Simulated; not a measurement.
# Pd3In, PBE with spin-orbit coupling: a self-consistent calculation at fixed positions

Program: an electronic-structure code (development build), plane waves with its own PAW datasets. The cell is a known structure type with other elements put in, at an estimated volume. It was generated, and needn't be a real material.

## Input

Lengths are in Å, energies in eV and positions fractional. Keys for the starting density, mixing and convergence are left out.

```yaml
crystal:
  lattice:
    - [3.886431, 0.0, 0.0]
    - [0.0, 3.886431, 0.0]
    - [0.0, 0.0, 3.886431]
  atoms:
    - { symbol: Pd, position: [0.5, 0.5, 0.0] }
    - { symbol: Pd, position: [0.0, 0.5, 0.5] }
    - { symbol: Pd, position: [0.5, 0.0, 0.5] }
    - { symbol: In, position: [0.0, 0.0, 0.0] }
kpoints:
  mp_grid: { grid: [5, 5, 5], shift: [0.0, 0.0, 0.0] }
magnetization:
  noncollinear: true
  spin_orbit: true
scf:
  occupations: { method: methfessel_paxton, width: 0.0313 }
hamiltonian:
  pseudopotentials: { kind: paw_fr }
  xc: pbe
basis:
  ecutwfc: 420
```

## Result

- Free energy: -26525.7807 eV per cell, -6631.4452 eV per atom (its zero depends on the PAW datasets)
- Energy extrapolated to zero smearing: -26525.7804 eV per cell
- Valence electrons: 67
- k-points at the start of the run: 10
- Spin: spinor wavefunctions, with every site's spin moment under 0.01 μB

Electrons near each atom are the smooth valence density's integral over a sphere (radii in Å: Pd 1.40, In 1.40). The spheres may overlap, only waves up to 11 Å⁻¹ are summed, and the values aren't ionic charges.

| Atom | Electrons |
|---|---|
| Pd 1 | 17.52 |
| Pd 2 | 17.52 |
| Pd 3 | 17.52 |
| In 4 | 11.78 |

Long-wave Fourier components of the smooth valence density, as its integral over the cell times exp(-iG·r), in electrons:

| h k l | d, Å | Re | Im |
|---|---|---|---|
| 0 0 1 | 3.886 | -4.64 | 0.00 |
| 0 1 0 | 3.886 | -4.64 | 0.00 |
| 1 0 0 | 3.886 | -4.64 | 0.00 |
| 0 1 1 | 2.748 | -3.87 | 0.00 |
| 0 1 -1 | 2.748 | -3.87 | 0.00 |
| 1 0 1 | 2.748 | -3.87 | 0.00 |
| 1 0 -1 | 2.748 | -3.87 | 0.00 |
| 1 1 0 | 2.748 | -3.87 | 0.00 |
| 1 -1 0 | 2.748 | -3.87 | 0.00 |
| 1 1 1 | 2.244 | 31.5 | 0.00 |
| 1 1 -1 | 2.244 | 31.5 | 0.00 |
| 1 -1 1 | 2.244 | 31.5 | 0.00 |
| 1 -1 -1 | 2.244 | 31.5 | 0.00 |
| 0 0 2 | 1.943 | 25.8 | 0.00 |

This state isn't known to be the ground state.
